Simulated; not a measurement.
# Sc4Pt3, a composed functional: a self-consistent calculation at fixed positions

Program: an electronic-structure code (development build), plane waves with its own PAW datasets. The cell is a crystal's, with a point defect. It was generated, and needn't be a real material.

## Input

Lengths are in Å, energies in eV and positions fractional. Keys for the starting density, mixing and convergence are left out.

```yaml
crystal:
  lattice:
    - [6.573406, -0.128323, 0.068372]
    - [-0.128323, 6.816519, 0.022318]
    - [0.034186, 0.011159, 3.192806]
  atoms:
    - { symbol: Sc, position: [0.259015, 0.243098, 0.467038] }
    - { symbol: Sc, position: [0.243373, 0.748516, 0.541212] }
    - { symbol: Sc, position: [0.746616, 0.230603, 0.429699] }
    - { symbol: Sc, position: [0.768948, 0.764971, 0.450858] }
    - { symbol: Pt, position: [0.98423, 0.010439, 0.010376] }
    - { symbol: Pt, position: [0.008633, 0.489024, 0.017126] }
    - { symbol: Pt, position: [0.497412, 0.010534, 0.971955] }
kpoints:
  mp_grid: { grid: [3, 3, 6], shift: [0.5, 0.0, 0.5] }
magnetization:
  spin_polarized: false
scf:
  occupations: { method: fermi_dirac }
  lower_state_search: "off"
hamiltonian:
  pseudopotentials: { kind: paw }
  xc: { exchange: { slater: 0.39, pbe: 0.61 }, correlation: pbe }
basis:
  ecutwfc: 420
```

## Result

- Free energy: -45578.9482 eV per cell, -6511.2783 eV per atom (its zero depends on the PAW datasets)
- Energy extrapolated to zero smearing: -45578.8229 eV per cell
- Valence electrons: 98
- k-points at the start of the run: 27
- Spin: not polarised

Electrons near each atom are the smooth valence density's integral over a sphere (radii in Å: Sc 1.40, Pt 1.40). The spheres may overlap, only waves up to 11 Å⁻¹ are summed, and the values aren't ionic charges.

| Atom | Electrons |
|---|---|
| Sc 1 | 9.60 |
| Sc 2 | 9.55 |
| Sc 3 | 9.75 |
| Sc 4 | 9.62 |
| Pt 5 | 17.11 |
| Pt 6 | 16.98 |
| Pt 7 | 17.05 |

Long-wave Fourier components of the smooth valence density, as its integral over the cell times exp(-iG·r), in electrons:

| h k l | d, Å | Re | Im |
|---|---|---|---|
| 0 1 0 | 6.813 | 18.6 | -3.24 |
| 1 0 0 | 6.569 | 16.8 | 0.42 |
| 1 -1 0 | 4.822 | -14.7 | 2.52 |
| 1 1 0 | 4.640 | -14.4 | 4.56 |
| 0 2 0 | 3.406 | 8.53 | -2.67 |
| 2 0 0 | 3.284 | 8.13 | 2.96 |
| 0 0 1 | 3.192 | 9.24 | -4.53 |
| 1 -2 0 | 3.072 | 10.5 | -1.16 |
| 2 -1 0 | 3.004 | 9.51 | 5.85 |
| 1 2 0 | 2.978 | 9.94 | 2.34 |
| 2 1 0 | 2.915 | 8.38 | 1.84 |
| 0 1 1 | 2.899 | 5.19 | -0.64 |
| 1 0 1 | 2.896 | 14.6 | -2.92 |
| 0 1 -1 | 2.882 | 12.2 | -3.95 |

This state isn't known to be the ground state.
